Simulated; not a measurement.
# LiClF2, r2SCAN: a self-consistent calculation at fixed positions

Program: an electronic-structure code (development build), plane waves with its own PAW datasets. The system is an isolated atom, molecule or cluster in a periodic box.

## Input

Lengths are in Å, energies in eV and positions fractional. Keys for the starting density, mixing and convergence are left out.

```yaml
crystal:
  lattice:
    - [12.933844, 0.0, 0.0]
    - [0.0, 12.502412, 0.0]
    - [0.0, 0.0, 12.268868]
  atoms:
    - { symbol: Li, position: [0.498436848, 0.485028419, 0.513586709] }
    - { symbol: Cl, position: [0.613764447, 0.600436275, 0.547314225] }
    - { symbol: F, position: [0.509506497, 0.399563725, 0.407169604] }
    - { symbol: F, position: [0.386235553, 0.47691445, 0.592830396] }
kpoints:
  mp_grid: { grid: [1, 1, 1], shift: [0.0, 0.0, 0.0] }
magnetization:
  spin_polarized: false
scf:
  occupations: { method: fermi_dirac }
  lower_state_search: "off"
hamiltonian:
  pseudopotentials: { kind: paw }
  xc: r2scan
basis:
  ecutwfc: 500
```

## Result

- Free energy: -2904.2063 eV per cell, -726.0516 eV per atom (its zero depends on the PAW datasets)
- Energy extrapolated to zero smearing: -2903.9633 eV per cell
- Valence electrons: 24
- k-points at the start of the run: 1
- Spin: not polarised

Electrons near each atom are the smooth valence density's integral over a sphere (radii in Å: Li 1.40, Cl 1.28, F 0.96). The spheres may overlap, only waves up to 11 Å⁻¹ are summed, and the values aren't ionic charges.

| Atom | Electrons |
|---|---|
| Li 1 | 4.40 |
| Cl 2 | 5.91 |
| F 3 | 6.50 |
| F 4 | 6.48 |

Long-wave Fourier components of the smooth valence density, as its integral over the cell times exp(-iG·r), in electrons:

| h k l | d, Å | Re | Im |
|---|---|---|---|
| 1 0 0 | 12.934 | -20.0 | 0.11 |
| 0 1 0 | 12.502 | -20.7 | -1.53 |
| 0 0 1 | 12.269 | -20.7 | 2.16 |
| 1 1 0 | 8.989 | 14.3 | 3.10 |
| 1 -1 0 | 8.989 | 20.1 | -1.43 |
| 1 0 1 | 8.901 | 18.8 | -1.19 |
| 1 0 -1 | 8.901 | 15.7 | 0.16 |
| 0 1 1 | 8.757 | 15.0 | -1.51 |
| 0 1 -1 | 8.757 | 20.6 | 3.33 |
| 1 1 1 | 7.251 | -11.3 | -2.09 |
| 1 1 -1 | 7.251 | -13.1 | -1.85 |
| 1 -1 1 | 7.251 | -21.8 | 3.52 |
| 1 -1 -1 | 7.251 | -13.2 | -1.01 |
| 2 0 0 | 6.467 | 10.9 | 0.05 |

This state isn't known to be the ground state.
